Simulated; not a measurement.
# Li2V2O4, PBE +U: a self-consistent calculation at fixed positions

Program: an electronic-structure code (development build), plane waves with its own PAW datasets. The cell is a known structure type with other elements put in, at an estimated volume. It was generated, and needn't be a real material.

## Input

Lengths are in Å, energies in eV and positions fractional. Keys for the starting density, mixing and convergence are left out.

```yaml
crystal:
  lattice:
    - [0.0, 4.886826, 0.0]
    - [-1.410706, 0.814474, 4.774395]
    - [1.410706, 0.814474, 4.774395]
  atoms:
    - { symbol: Li, position: [0.0, 0.0, 0.0], spin: 0.0 }
    - { symbol: Li, position: [0.5, 0.5, 0.5], spin: 0.0 }
    - { symbol: V, position: [0.25, 0.25, 0.25], spin: 2.0 }
    - { symbol: V, position: [0.75, 0.75, 0.75], spin: -2.0 }
    - { symbol: O, position: [0.38125, 0.85625, 0.85625], spin: 0.0 }
    - { symbol: O, position: [0.88125, 0.35625, 0.35625], spin: 0.0 }
    - { symbol: O, position: [0.11875, 0.64375, 0.64375], spin: 0.0 }
    - { symbol: O, position: [0.61875, 0.14375, 0.14375], spin: 0.0 }
kpoints:
  mp_grid: { grid: [4, 7, 7], shift: [0.0, 0.0, 0.0] }
magnetization:
  spin_polarized: true
scf:
  occupations: { method: tetrahedron }
hamiltonian:
  pseudopotentials: { kind: paw }
  xc: pbe
  hubbard:
    projectors: all-electron-ortho-atomic
    sites: [{ species: V, l: d, u_eff: 2.81 }, { species: O, l: p, u_eff: 0.0 }]
    v: [{ species: [V, O], l: [d, p], v: 0.98, r_cut: 2.303 }]
basis:
  ecutwfc: 420
```

## Result

- Free energy: -8508.4529 eV per cell, -1063.5566 eV per atom (its zero depends on the PAW datasets)
- Valence electrons: 56
- k-points at the start of the run: 60
- Spin: collinear
- Total spin moment of the cell: about 0.0 μB

Electrons near each atom are the smooth valence density's integral over a sphere (radii in Å: Li 1.40, V 1.40, O 0.95). The spheres may overlap, only waves up to 11 Å⁻¹ are summed, and the values aren't ionic charges. The spin moments are the program's own, from other spheres that don't overlap.

| Atom | Electrons | Spin moment, μB |
|---|---|---|
| Li 1 | 3.36 | 0.00 |
| Li 2 | 3.36 | 0.00 |
| V 3 | 13.83 | 1.36 |
| V 4 | 13.83 | -1.36 |
| O 5 | 5.88 | 0.00 |
| O 6 | 5.88 | 0.00 |
| O 7 | 5.88 | 0.00 |
| O 8 | 5.88 | 0.00 |

Long-wave Fourier components of the smooth valence density, as its integral over the cell times exp(-iG·r), in electrons:

| h k l | d, Å | Re | Im |
|---|---|---|---|
| 0 1 1 | 4.774 | -21.5 | 0.00 |
| 1 0 1 | 2.409 | -9.42 | 0.00 |
| 1 1 0 | 2.409 | -9.42 | 0.00 |
| 2 0 0 | 2.409 | -9.33 | 0.00 |
| 0 2 2 | 2.387 | 3.80 | 0.00 |
| 1 0 -1 | 2.312 | 2.24 | 0.00 |
| 1 -1 0 | 2.312 | 2.24 | 0.00 |
| 2 1 1 | 2.312 | 2.23 | 0.00 |
| 1 1 2 | 2.018 | 26.6 | 0.00 |
| 1 2 1 | 2.018 | 26.6 | 0.00 |
| 2 -1 -1 | 2.018 | 26.3 | 0.00 |
| 2 2 2 | 1.859 | -3.56 | 0.00 |
| 1 -1 -2 | 1.859 | -3.56 | 0.00 |
| 1 -2 -1 | 1.859 | -3.56 | 0.00 |

This state isn't known to be the ground state.
